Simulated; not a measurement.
# Ag, PBE: a self-consistent calculation at fixed positions

Program: an electronic-structure code (development build), plane waves with its own PAW datasets. The cell is a known structure type with other elements put in, at an estimated volume. It was generated, and needn't be a real material.

## Input

Lengths are in Å, energies in eV and positions fractional. Keys for the starting density, mixing and convergence are left out.

```yaml
crystal:
  lattice:
    - [-2.117337, 2.117337, 2.117337]
    - [2.117337, -2.117337, 2.117337]
    - [2.117337, 2.117337, -2.117337]
  atoms:
    - { symbol: Ag, position: [0.0, 0.0, 0.0] }
kpoints:
  mp_grid: { grid: [6, 6, 6], shift: [0.0, 0.0, 0.0] }
magnetization:
  spin_polarized: false
scf:
  occupations: { method: gaussian, width: 0.0261 }
  lower_state_search: "off"
hamiltonian:
  pseudopotentials: { kind: paw }
  xc: pbe
basis:
  ecutwfc: 420
```

## Result

- Free energy: -7589.3268 eV per cell, -7589.3268 eV per atom (its zero depends on the PAW datasets)
- Energy extrapolated to zero smearing: -7589.3251 eV per cell
- Valence electrons: 19
- k-points at the start of the run: 16
- Spin: not polarised

Electrons near each atom are the smooth valence density's integral over a sphere (radii in Å: Ag 1.40). The spheres may overlap, only waves up to 11 Å⁻¹ are summed, and the values aren't ionic charges.

| Atom | Electrons |
|---|---|
| Ag 1 | 17.72 |

Long-wave Fourier components of the smooth valence density, as its integral over the cell times exp(-iG·r), in electrons:

| h k l | d, Å | Re | Im |
|---|---|---|---|
| 0 0 1 | 2.994 | 12.6 | 0.00 |
| 0 1 0 | 2.994 | 12.6 | 0.00 |
| 0 1 -1 | 2.994 | 12.6 | 0.00 |
| 1 0 0 | 2.994 | 12.6 | 0.00 |
| 1 0 -1 | 2.994 | 12.6 | 0.00 |
| 1 -1 0 | 2.994 | 12.6 | 0.00 |
| 1 1 -1 | 2.117 | 9.11 | 0.00 |
| 1 -1 1 | 2.117 | 9.11 | 0.00 |
| 1 -1 -1 | 2.117 | 9.11 | 0.00 |
| 0 2 -1 | 1.729 | 6.76 | 0.00 |
| 1 1 0 | 1.729 | 6.76 | 0.00 |
| 1 1 -2 | 1.729 | 6.76 | 0.00 |
| 2 0 -1 | 1.729 | 6.76 | 0.00 |
| 0 1 1 | 1.729 | 6.76 | 0.00 |

This state isn't known to be the ground state.
